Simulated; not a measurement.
# S4Cu4Hg4Cl4, PBE: a self-consistent calculation at fixed positions

Program: an electronic-structure code (development build), plane waves with its own PAW datasets. The cell is a known structure type with other elements put in, then strained and with its atoms displaced. It was generated, and needn't be a real material.

## Input

Lengths are in Å, energies in eV and positions fractional. Keys for the starting density, mixing and convergence are left out.

```yaml
crystal:
  lattice:
    - [6.656749, -0.07976, 0.059752]
    - [-0.092664, 7.843059, -0.105377]
    - [0.058176, -0.088309, 6.575016]
  atoms:
    - { symbol: S, position: [0.136085, 0.164383, 0.319655] }
    - { symbol: S, position: [0.892901, 0.857662, 0.816999] }
    - { symbol: S, position: [0.397691, 0.634389, 0.79987] }
    - { symbol: S, position: [0.634801, 0.310508, 0.346141] }
    - { symbol: Cu, position: [0.437112, 0.131357, 0.429902] }
    - { symbol: Cu, position: [0.580781, 0.858353, 0.883612] }
    - { symbol: Cu, position: [0.111522, 0.629657, 0.8815] }
    - { symbol: Cu, position: [0.946286, 0.381511, 0.364998] }
    - { symbol: Hg, position: [0.019529, 0.045609, 0.976322] }
    - { symbol: Hg, position: [0.98362, 0.963882, 0.517358] }
    - { symbol: Hg, position: [0.449855, 0.536589, 0.472629] }
    - { symbol: Hg, position: [0.553048, 0.45351, 0.009216] }
    - { symbol: Cl, position: [0.399159, 0.147311, 0.794428] }
    - { symbol: Cl, position: [0.621679, 0.865758, 0.292829] }
    - { symbol: Cl, position: [0.119305, 0.642286, 0.312208] }
    - { symbol: Cl, position: [0.897198, 0.379965, 0.776871] }
kpoints:
  mp_grid: { grid: [3, 3, 3], shift: [0.0, 0.0, 0.5] }
magnetization:
  spin_polarized: false
scf:
  occupations: { method: fermi_dirac }
  lower_state_search: "off"
hamiltonian:
  pseudopotentials: { kind: paw }
  xc: pbe
basis:
  ecutwfc: 420
```

## Result

- Free energy: -89681.9418 eV per cell, -5605.1214 eV per atom (its zero depends on the PAW datasets)
- Energy extrapolated to zero smearing: -89681.9407 eV per cell
- Valence electrons: 208
- k-points at the start of the run: 14
- Spin: not polarised

Electrons near each atom are the smooth valence density's integral over a sphere (radii in Å: S 1.32, Cu 1.40, Hg 1.40, Cl 1.28). The spheres may overlap, only waves up to 11 Å⁻¹ are summed, and the values aren't ionic charges.

| Atom | Electrons |
|---|---|
| S 1 | 5.66 |
| S 2 | 6.33 |
| S 3 | 5.97 |
| S 4 | 5.80 |
| Cu 5 | 19.01 |
| Cu 6 | 18.68 |
| Cu 7 | 18.77 |
| Cu 8 | 18.80 |
| Hg 9 | 18.98 |
| Hg 10 | 18.82 |
| Hg 11 | 18.77 |
| Hg 12 | 18.63 |
| Cl 13 | 6.21 |
| Cl 14 | 6.17 |
| Cl 15 | 6.22 |
| Cl 16 | 6.19 |

Long-wave Fourier components of the smooth valence density, as the integral over the cell of the density times exp(-iG·r), in electrons:

| h k l | d, Å | Re | Im |
|---|---|---|---|
| 0 1 0 | 7.839 | -2.08 | -1.65 |
| 1 0 0 | 6.655 | -0.15 | -3.57 |
| 0 0 1 | 6.572 | -4.04 | 4.52 |
| 1 -1 0 | 5.133 | 15.5 | 5.26 |
| 0 1 -1 | 5.104 | 25.8 | 13.7 |
| 1 1 0 | 5.016 | 19.5 | 4.21 |
| 0 1 1 | 4.972 | -30.2 | 32.3 |
| 1 0 1 | 4.717 | 4.29 | 7.83 |
| 1 0 -1 | 4.636 | -1.13 | 5.70 |
| 1 -1 1 | 4.107 | -5.18 | 10.9 |
| 1 1 -1 | 3.995 | 17.4 | -4.15 |
| 1 -1 -1 | 3.986 | 9.53 | 5.23 |
| 1 1 1 | 3.980 | -6.14 | 0.37 |
| 0 2 0 | 3.920 | 39.0 | -0.67 |

This state isn't known to be the ground state.
